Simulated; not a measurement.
# Au2Se8Cu2, PBE: a self-consistent calculation at fixed positions

Program: an electronic-structure code (development build), plane waves with its own PAW datasets. The cell is strained, with displaced atoms. It was generated, and needn't be a real material.

## Input

Lengths are in Å, energies in eV and positions fractional. Keys for the starting density, mixing and convergence are left out.

```yaml
crystal:
  lattice:
    - [4.277061, 0.107299, 0.024582]
    - [0.185052, 7.54679, -0.225773]
    - [-0.419952, -0.256815, 8.220882]
  atoms:
    - { symbol: Au, position: [0.50504, 0.003958, 0.99142] }
    - { symbol: Au, position: [0.494496, 0.509281, 0.992062] }
    - { symbol: Se, position: [0.080364, 0.253042, 0.642842] }
    - { symbol: Se, position: [0.931399, 0.755461, 0.369503] }
    - { symbol: Se, position: [0.411893, 0.002573, 0.700933] }
    - { symbol: Se, position: [0.602816, 0.506875, 0.294409] }
    - { symbol: Se, position: [0.582122, 0.01704, 0.306464] }
    - { symbol: Se, position: [0.4185, 0.505403, 0.694039] }
    - { symbol: Cu, position: [0.988703, 0.26029, 0.349754] }
    - { symbol: Cu, position: [0.027294, 0.764561, 0.657933] }
    - { symbol: Se, position: [0.171088, 0.243838, 0.046031] }
    - { symbol: Se, position: [0.856622, 0.75498, 0.943309] }
kpoints:
  mp_grid: { grid: [4, 3, 3], shift: [0.0, 0.5, 0.0] }
magnetization:
  spin_polarized: false
scf:
  occupations: { method: cold, width: 0.1136 }
  lower_state_search: "off"
hamiltonian:
  pseudopotentials: { kind: paw }
  xc: pbe
basis:
  ecutwfc: 420
```

## Result

- Free energy: -83301.8800 eV per cell, -6941.8233 eV per atom (its zero depends on the PAW datasets)
- Energy extrapolated to zero smearing: -83301.8808 eV per cell
- Valence electrons: 204
- k-points at the start of the run: 19
- Spin: not polarised

Electrons near each atom are the smooth valence density's integral over a sphere (radii in Å: Au 1.40, Se 1.40, Cu 1.40). The spheres may overlap, only waves up to 11 Å⁻¹ are summed, and the values aren't ionic charges.

| Atom | Electrons |
|---|---|
| Au 1 | 18.15 |
| Au 2 | 17.94 |
| Se 3 | 15.01 |
| Se 4 | 14.96 |
| Se 5 | 15.11 |
| Se 6 | 15.00 |
| Se 7 | 14.94 |
| Se 8 | 15.00 |
| Cu 9 | 18.42 |
| Cu 10 | 18.54 |
| Se 11 | 15.15 |
| Se 12 | 15.13 |

Long-wave Fourier components of the smooth valence density, as its integral over the cell times exp(-iG·r), in electrons:

| h k l | d, Å | Re | Im |
|---|---|---|---|
| 0 0 1 | 8.212 | 4.45 | 3.91 |
| 0 1 0 | 7.530 | 1.68 | -0.13 |
| 0 1 -1 | 5.724 | 17.5 | -1.94 |
| 0 1 1 | 5.391 | -17.1 | 2.69 |
| 1 0 0 | 4.269 | -3.28 | -2.72 |
| 0 0 2 | 4.106 | -6.88 | 4.66 |
| 1 0 -1 | 3.857 | -63.7 | 0.01 |
| 1 1 0 | 3.791 | -26.6 | 0.99 |
| 0 2 0 | 3.765 | -4.35 | -1.10 |
| 1 0 1 | 3.723 | -3.87 | -0.92 |
| 0 1 -2 | 3.700 | 9.34 | -0.42 |
| 1 -1 0 | 3.642 | 27.0 | -3.03 |
| 1 1 -1 | 3.535 | 0.20 | -0.80 |
| 0 1 2 | 3.517 | -7.09 | 0.96 |

This state isn't known to be the ground state.
